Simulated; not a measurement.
# KBr, r2SCAN: a self-consistent calculation at fixed positions

Program: an electronic-structure code (development build), plane waves with its own PAW datasets. The cell is a slab in vacuum. It was generated, and needn't be a real material.

## Input

Lengths are in Å, energies in eV and positions fractional. Keys for the starting density, mixing and convergence are left out.

```yaml
crystal:
  lattice:
    - [6.436099, 0.0, 0.0]
    - [0.083429, -4.501774, 0.0]
    - [0.0, 0.0, 17.25974173]
  atoms:
    - { symbol: K, position: [0.207304, 0.134959, 0.4924755] }
    - { symbol: Br, position: [0.763659, 0.268246, 0.5075245] }
kpoints:
  mp_grid: { grid: [3, 4, 1], shift: [0.5, 0.0, 0.0] }
magnetization:
  spin_polarized: false
scf:
  occupations: { method: fermi_dirac }
  lower_state_search: "off"
hamiltonian:
  pseudopotentials: { kind: paw }
  xc: r2scan
efield:
  axis: 3
  dipole_correction: true
basis:
  ecutwfc: 500
```

## Result

- Free energy: -4337.9635 eV per cell, -2168.9818 eV per atom (its zero depends on the PAW datasets)
- Energy extrapolated to zero smearing: -4337.9635 eV per cell
- Valence electrons: 16
- k-points at the start of the run: 7
- Spin: not polarised

Electrons near each atom are the smooth valence density's integral over a sphere (radii in Å: K 1.40, Br 1.40). The spheres may overlap, only waves up to 11 Å⁻¹ are summed, and the values aren't ionic charges.

| Atom | Electrons |
|---|---|
| K 1 | 7.81 |
| Br 2 | 6.09 |

Long-wave Fourier components of the smooth valence density, as its integral over the cell times exp(-iG·r), in electrons:

| h k l | d, Å | Re | Im |
|---|---|---|---|
| 0 0 1 | 17.260 | -15.6 | -0.05 |
| 0 0 2 | 8.630 | 14.5 | 0.12 |
| 1 0 0 | 6.435 | 2.51 | -0.82 |
| 1 0 1 | 6.030 | -3.05 | 0.85 |
| 1 0 -1 | 6.030 | -1.86 | 0.98 |
| 0 0 3 | 5.753 | -12.9 | -0.23 |
| 1 0 2 | 5.159 | 3.44 | -1.03 |
| 1 0 -2 | 5.159 | 1.20 | -1.28 |
| 0 1 0 | 4.502 | 3.79 | -9.88 |
| 0 1 1 | 4.356 | -3.76 | 9.43 |
| 0 1 -1 | 4.356 | -3.73 | 9.88 |
| 0 0 4 | 4.315 | 11.0 | 0.37 |
| 1 0 3 | 4.289 | -3.63 | 1.30 |
| 1 0 -3 | 4.289 | -0.59 | 1.66 |

This state isn't known to be the ground state.
